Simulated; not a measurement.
# Cl8K2PtHg2, r2SCAN: a self-consistent calculation at fixed positions

Program: an electronic-structure code (development build), plane waves with its own PAW datasets. The cell is a known structure type with other elements put in, at an estimated volume. It was generated, and needn't be a real material.

## Input

Lengths are in Å, energies in eV and positions fractional. Keys for the starting density, mixing and convergence are left out.

```yaml
crystal:
  lattice:
    - [5.776473, 3.421739, 0.0]
    - [5.776473, -3.421739, 0.0]
    - [3.281767, 0.0, -9.360775]
  atoms:
    - { symbol: Cl, position: [0.9177, 0.9177, 0.695] }
    - { symbol: Cl, position: [0.0823, 0.0823, 0.305] }
    - { symbol: K, position: [0.3982, 0.3982, 0.8356] }
    - { symbol: K, position: [0.6018, 0.6018, 0.1644] }
    - { symbol: Pt, position: [0.0, 0.0, 0.0] }
    - { symbol: Cl, position: [0.3494, 0.3494, 0.494] }
    - { symbol: Cl, position: [0.6506, 0.6506, 0.506] }
    - { symbol: Hg, position: [0.134, 0.134, 0.5993] }
    - { symbol: Hg, position: [0.866, 0.866, 0.4007] }
    - { symbol: Cl, position: [0.8965, 0.3759, 0.8711] }
    - { symbol: Cl, position: [0.6241, 0.1035, 0.1289] }
    - { symbol: Cl, position: [0.1035, 0.6241, 0.1289] }
    - { symbol: Cl, position: [0.3759, 0.8965, 0.8711] }
kpoints:
  mp_grid: { grid: [3, 3, 2], shift: [0.0, 0.0, 0.0] }
magnetization:
  spin_polarized: false
scf:
  occupations: { method: fermi_dirac }
  lower_state_search: "off"
hamiltonian:
  pseudopotentials: { kind: paw }
  xc: r2scan
basis:
  ecutwfc: 500
```

## Result

- Free energy: -51961.3523 eV per cell, -3997.0271 eV per atom (its zero depends on the PAW datasets)
- Energy extrapolated to zero smearing: -51961.3523 eV per cell
- Valence electrons: 132
- k-points at the start of the run: 8
- Spin: not polarised

Electrons near each atom are the smooth valence density's integral over a sphere (radii in Å: Cl 1.28, K 1.40, Pt 1.40, Hg 1.40). The spheres may overlap, only waves up to 11 Å⁻¹ are summed, and the values aren't ionic charges.

| Atom | Electrons |
|---|---|
| Cl 1 | 6.19 |
| Cl 2 | 6.19 |
| K 3 | 7.78 |
| K 4 | 7.78 |
| Pt 5 | 17.03 |
| Cl 6 | 6.20 |
| Cl 7 | 6.20 |
| Hg 8 | 18.49 |
| Hg 9 | 18.49 |
| Cl 10 | 6.25 |
| Cl 11 | 6.25 |
| Cl 12 | 6.25 |
| Cl 13 | 6.25 |

Long-wave Fourier components of the smooth valence density, as its integral over the cell times exp(-iG·r), in electrons:

| h k l | d, Å | Re | Im |
|---|---|---|---|
| 0 0 1 | 9.361 | -4.52 | 0.00 |
| 0 1 0 | 5.796 | 31.1 | 0.00 |
| 1 0 0 | 5.796 | 31.1 | 0.00 |
| 1 1 1 | 5.582 | 35.6 | 0.00 |
| 1 1 0 | 5.451 | 14.5 | 0.00 |
| 0 1 1 | 5.369 | 12.2 | 0.00 |
| 1 0 1 | 5.369 | 12.2 | 0.00 |
| 0 0 2 | 4.680 | 19.6 | 0.00 |
| 0 1 -1 | 4.580 | -21.1 | 0.00 |
| 1 0 -1 | 4.580 | -21.1 | 0.00 |
| 1 1 2 | 4.329 | -11.5 | 0.00 |
| 1 1 -1 | 4.151 | 3.96 | 0.00 |
| 0 1 2 | 4.002 | 2.20 | 0.00 |
| 1 0 2 | 4.002 | 2.20 | 0.00 |

This state isn't known to be the ground state.
